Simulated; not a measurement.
# Rh3F9Pd4Sr2, PBE: a self-consistent calculation at fixed positions

Program: an electronic-structure code (development build), plane waves with its own PAW datasets. The cell is a stack of two films. It was generated, and needn't be a real material.

## Input

Lengths are in Å, energies in eV and positions fractional. Keys for the starting density, mixing and convergence are left out.

```yaml
crystal:
  lattice:
    - [5.141265, 0.095815, -0.027959]
    - [2.653609, 4.598903, 0.012884]
    - [-0.062232, 0.069044, 11.566925]
  atoms:
    - { symbol: Rh, position: [0.406586, 0.054163, 0.397497] }
    - { symbol: Rh, position: [0.75738, 0.363636, 0.20956] }
    - { symbol: Rh, position: [0.102061, 0.703906, 0.033235] }
    - { symbol: F, position: [0.050702, 0.032553, 0.118643] }
    - { symbol: F, position: [0.777721, 0.687044, 0.137016] }
    - { symbol: F, position: [0.346606, 0.377104, 0.129934] }
    - { symbol: F, position: [0.597288, 0.697861, 0.463588] }
    - { symbol: F, position: [0.596896, 0.194802, 0.465051] }
    - { symbol: F, position: [0.075814, 0.212969, 0.474649] }
    - { symbol: F, position: [0.274038, 0.343796, 0.303468] }
    - { symbol: F, position: [0.762575, 0.896037, 0.296865] }
    - { symbol: F, position: [0.238304, 0.87783, 0.309669] }
    - { symbol: Pd, position: [0.498817, 0.04264, 0.898673] }
    - { symbol: Pd, position: [0.346804, 0.886289, 0.689731] }
    - { symbol: Pd, position: [0.538483, 0.562088, 0.924215] }
    - { symbol: Pd, position: [0.983187, 0.0782, 0.914503] }
    - { symbol: Sr, position: [0.723995, 0.187902, 0.648682] }
    - { symbol: Sr, position: [0.030529, 0.558128, 0.756105] }
kpoints:
  mp_grid: { grid: [4, 4, 2], shift: [0.5, 0.5, 0.5] }
magnetization:
  spin_polarized: false
scf:
  occupations: { method: fermi_dirac }
  lower_state_search: "off"
hamiltonian:
  pseudopotentials: { kind: paw }
  xc: pbe
basis:
  ecutwfc: 420
```

## Result

- Free energy: -61448.5233 eV per cell, -3413.8068 eV per atom (its zero depends on the PAW datasets)
- Energy extrapolated to zero smearing: -61448.2737 eV per cell
- Valence electrons: 206
- k-points at the start of the run: 16
- Spin: not polarised

Electrons near each atom are the smooth valence density's integral over a sphere (radii in Å: Rh 1.40, F 0.96, Pd 1.40, Sr 1.40). The spheres may overlap, only waves up to 11 Å⁻¹ are summed, and the values aren't ionic charges.

| Atom | Electrons |
|---|---|
| Rh 1 | 19.04 |
| Rh 2 | 15.90 |
| Rh 3 | 16.86 |
| F 4 | 6.76 |
| F 5 | 6.68 |
| F 6 | 6.70 |
| F 7 | 6.76 |
| F 8 | 6.93 |
| F 9 | 6.83 |
| F 10 | 6.84 |
| F 11 | 6.67 |
| F 12 | 6.72 |
| Pd 13 | 17.36 |
| Pd 14 | 17.26 |
| Pd 15 | 17.52 |
| Pd 16 | 17.70 |
| Sr 17 | 8.20 |
| Sr 18 | 8.16 |

Long-wave Fourier components of the smooth valence density, as its integral over the cell times exp(-iG·r), in electrons:

| h k l | d, Å | Re | Im |
|---|---|---|---|
| 0 0 1 | 11.566 | 27.2 | -7.50 |
| 0 0 2 | 5.783 | 6.23 | 26.1 |
| 0 1 0 | 4.548 | 27.8 | -3.87 |
| 1 1 0 | 4.546 | 7.66 | -16.9 |
| 1 0 0 | 4.405 | -18.1 | -6.67 |
| 0 1 1 | 4.250 | -25.1 | 25.8 |
| 1 1 -1 | 4.237 | 16.1 | 5.26 |
| 1 1 1 | 4.226 | 33.9 | 19.1 |
| 0 1 -1 | 4.215 | -4.38 | 2.64 |
| 1 0 -1 | 4.138 | 11.6 | 10.5 |
| 1 0 1 | 4.095 | 24.7 | -3.41 |
| 0 0 3 | 3.855 | 6.76 | 7.88 |
| 0 1 2 | 3.596 | 13.6 | 24.9 |
| 1 1 -2 | 3.581 | 1.30 | 22.5 |

This state isn't known to be the ground state.
